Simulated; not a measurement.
# Li2CoO4, PBE +U: a self-consistent calculation at fixed positions

Program: an electronic-structure code (development build), plane waves with its own PAW datasets. The cell is a crystal's, with a point defect. It was generated, and needn't be a real material.

## Input

Lengths are in Å, energies in eV and positions fractional. Keys for the starting density, mixing and convergence are left out.

```yaml
crystal:
  lattice:
    - [4.237304, 2.412239, -0.051529]
    - [-1.4865, 2.540524, 0.050463]
    - [1.327598, 0.852037, 4.511643]
  atoms:
    - { symbol: Li, position: [0.018358, 0.460023, 0.467623] }
    - { symbol: Li, position: [0.483241, 0.041976, 0.531311] }
    - { symbol: Co, position: [0.451969, 0.501214, 0.044715] }
    - { symbol: O, position: [0.252387, 0.584733, 0.800961] }
    - { symbol: O, position: [0.781479, 0.055739, 0.773433] }
    - { symbol: O, position: [0.228451, 0.115556, 0.245788] }
    - { symbol: O, position: [0.796128, 0.55951, 0.172432] }
kpoints:
  mp_grid: { grid: [4, 6, 4], shift: [0.0, 0.0, 0.5] }
magnetization:
  spin_polarized: true
scf:
  occupations: { method: fermi_dirac }
hamiltonian:
  pseudopotentials: { kind: paw }
  xc: pbe
  hubbard:
    projectors: all-electron-ortho-atomic
    sites: [{ species: Co, l: d, u_eff: 2.4 }]
total_charge: -2
basis:
  ecutwfc: 420
```

## Result

- Free energy: -7785.5744 eV per cell, -1112.2249 eV per atom (its zero depends on the PAW datasets)
- Energy extrapolated to zero smearing: -7785.5090 eV per cell
- Valence electrons: 49
- k-points at the start of the run: 48
- Spin: collinear
- Total spin moment of the cell: about 2.4 μB

Electrons near each atom are the smooth valence density's integral over a sphere (radii in Å: Li 1.40, Co 1.39, O 0.95). The spheres may overlap, only waves up to 11 Å⁻¹ are summed, and the values aren't ionic charges. The spin moments are the program's own, from other spheres that don't overlap.

| Atom | Electrons | Spin moment, μB |
|---|---|---|
| Li 1 | 4.79 | 0.00 |
| Li 2 | 3.58 | 0.00 |
| Co 3 | 18.38 | 1.30 |
| O 4 | 5.75 | 0.16 |
| O 5 | 5.63 | 0.11 |
| O 6 | 5.95 | 0.13 |
| O 7 | 5.58 | 0.35 |

Eigenvalues of the Hubbard occupation matrices (spin up; spin down):

- Co 3 3d: 0.57 0.91 0.98 0.99 0.99; 0.29 0.41 0.45 0.88 0.97

Long-wave Fourier components of the smooth valence density, as its integral over the cell times exp(-iG·r), in electrons:

| h k l | d, Å | Re | Im |
|---|---|---|---|
| 1 0 0 | 4.619 | -10.7 | -5.08 |
| 0 0 1 | 4.526 | 14.6 | -3.68 |
| 1 0 1 | 3.921 | -13.9 | -0.48 |
| 0 1 0 | 2.942 | -12.8 | -1.55 |
| 1 0 -1 | 2.814 | -8.63 | -3.59 |
| 0 1 1 | 2.508 | -14.8 | 6.49 |
| 1 -1 0 | 2.507 | 8.40 | 4.34 |
| 1 1 0 | 2.456 | 6.90 | 3.55 |
| 0 1 -1 | 2.428 | -10.8 | -2.47 |
| 2 0 1 | 2.390 | 3.17 | 4.10 |
| 1 1 1 | 2.366 | 1.99 | 8.03 |
| 1 0 2 | 2.351 | -8.27 | 4.31 |
| 1 -1 1 | 2.340 | 1.38 | -5.33 |
| 2 0 0 | 2.310 | -1.49 | 8.61 |

This state isn't known to be the ground state.
